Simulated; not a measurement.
# CePd3B, PBE: a self-consistent calculation at fixed positions

Program: an electronic-structure code (development build), plane waves with its own PAW datasets. The cell matches entry 1511029 of the Crystallography Open Database, at 1.008 times its volume per atom.

## Input

Lengths are in Å, energies in eV and positions fractional. Keys for the starting density, mixing and convergence are left out.

```yaml
crystal:
  lattice:
    - [4.21654807, 0.0, 0.0]
    - [0.0, 4.21654807, 0.0]
    - [0.0, 0.0, 4.21654807]
  atoms:
    - { symbol: Ce, position: [0.0, 0.0, 0.0], spin: 0.79 }
    - { symbol: Pd, position: [0.0, 0.5, 0.5], spin: -4.0 }
    - { symbol: Pd, position: [0.5, 0.0, 0.5], spin: -4.0 }
    - { symbol: Pd, position: [0.5, 0.5, 0.0], spin: -4.0 }
    - { symbol: B, position: [0.5, 0.5, 0.5] }
kpoints:
  mp_grid: { grid: [4, 4, 4], shift: [0.0, 0.0, 0.0] }
magnetization:
  spin_polarized: true
scf:
  occupations: { method: gaussian, width: 0.0295 }
hamiltonian:
  pseudopotentials: { kind: paw }
  xc: pbe
basis:
  ecutwfc: 420
```

## Result

- Free energy: -27652.0418 eV per cell, -5530.4084 eV per atom (its zero depends on the PAW datasets)
- Valence electrons: 69
- Spin: collinear
- Total spin moment of the cell: about 0.4 μB

Electrons near each atom are the smooth valence density's integral over a sphere (radii in Å: Ce 1.40, Pd 1.40, B 1.15). The spheres may overlap, only waves up to 11 Å⁻¹ are summed, and the values aren't ionic charges. The spin moments are the program's own, from other spheres that don't overlap.

| Atom | Electrons | Spin moment, μB |
|---|---|---|
| Ce 1 | 9.46 | 0.58 |
| Pd 2 | 17.64 | -0.04 |
| Pd 3 | 17.64 | -0.04 |
| Pd 4 | 17.64 | -0.04 |
| B 5 | 3.28 | -0.02 |

Long-wave Fourier components of the smooth valence density, as its integral over the cell times exp(-iG·r), in electrons:

| h k l | d, Å | Re | Im |
|---|---|---|---|
| 0 0 1 | 4.216 | -9.17 | 0.00 |
| 0 1 0 | 4.216 | -9.17 | 0.00 |
| 1 0 0 | 4.216 | -9.17 | 0.00 |
| 0 1 1 | 2.982 | -5.76 | 0.00 |
| 0 1 -1 | 2.982 | -5.76 | 0.00 |
| 1 0 1 | 2.982 | -5.75 | 0.00 |
| 1 0 -1 | 2.982 | -5.75 | 0.00 |
| 1 1 0 | 2.982 | -5.75 | 0.00 |
| 1 -1 0 | 2.982 | -5.75 | 0.00 |
| 1 1 1 | 2.434 | 30.6 | 0.00 |
| 1 1 -1 | 2.434 | 30.6 | 0.00 |
| 1 -1 1 | 2.434 | 30.6 | 0.00 |
| 1 -1 -1 | 2.434 | 30.6 | 0.00 |
| 0 0 2 | 2.108 | 26.3 | 0.00 |

This state isn't known to be the ground state. An open f shell has many self-consistent states, and a run often ends in a higher one.
